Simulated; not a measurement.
# O3ZrCa, r2SCAN: a self-consistent calculation at fixed positions

Program: an electronic-structure code (development build), plane waves with its own PAW datasets. The cell matches entry 1542029 of the Crystallography Open Database, at 0.976 times its volume per atom.

## Input

Lengths are in Å, energies in eV and positions fractional. Keys for the starting density, mixing and convergence are left out.

```yaml
crystal:
  lattice:
    - [3.987337, 0.0, 0.0]
    - [0.0, 3.987337, 0.0]
    - [0.0, 0.0, 3.987337]
  atoms:
    - { symbol: O, position: [0.5, 0.5, 0.0] }
    - { symbol: O, position: [0.0, 0.5, 0.5] }
    - { symbol: O, position: [0.5, 0.0, 0.5] }
    - { symbol: Zr, position: [0.5, 0.5, 0.5] }
    - { symbol: Ca, position: [0.0, 0.0, 0.0] }
kpoints:
  mp_grid: { grid: [5, 5, 5], shift: [0.0, 0.0, 0.0] }
magnetization:
  spin_polarized: false
scf:
  occupations: { method: cold, width: 0.0229 }
  lower_state_search: "off"
hamiltonian:
  pseudopotentials: { kind: paw }
  xc: r2scan
basis:
  ecutwfc: 500
```

## Result

- Free energy: -7731.3055 eV per cell, -1546.2611 eV per atom (its zero depends on the PAW datasets)
- Energy extrapolated to zero smearing: -7731.3055 eV per cell
- Valence electrons: 40
- k-points at the start of the run: 10
- Spin: not polarised

Electrons near each atom are the smooth valence density's integral over a sphere (radii in Å: O 0.95, Zr 1.40, Ca 1.40). The spheres may overlap, only waves up to 11 Å⁻¹ are summed, and the values aren't ionic charges.

| Atom | Electrons |
|---|---|
| O 1 | 5.85 |
| O 2 | 5.85 |
| O 3 | 5.85 |
| Zr 4 | 11.08 |
| Ca 5 | 8.27 |

Long-wave Fourier components of the smooth valence density, as its integral over the cell times exp(-iG·r), in electrons:

| h k l | d, Å | Re | Im |
|---|---|---|---|
| 0 0 1 | 3.987 | -6.14 | 0.00 |
| 0 1 0 | 3.987 | -6.14 | 0.00 |
| 1 0 0 | 3.987 | -6.14 | 0.00 |
| 0 1 1 | 2.820 | 6.36 | 0.00 |
| 0 1 -1 | 2.820 | 6.36 | 0.00 |
| 1 0 1 | 2.820 | 6.36 | 0.00 |
| 1 0 -1 | 2.820 | 6.36 | 0.00 |
| 1 1 0 | 2.820 | 6.36 | 0.00 |
| 1 -1 0 | 2.820 | 6.36 | 0.00 |
| 1 1 1 | 2.302 | 11.2 | 0.00 |
| 1 1 -1 | 2.302 | 11.2 | 0.00 |
| 1 -1 1 | 2.302 | 11.2 | 0.00 |
| 1 -1 -1 | 2.302 | 11.2 | 0.00 |
| 0 0 2 | 1.994 | 16.0 | 0.00 |

This state isn't known to be the ground state.
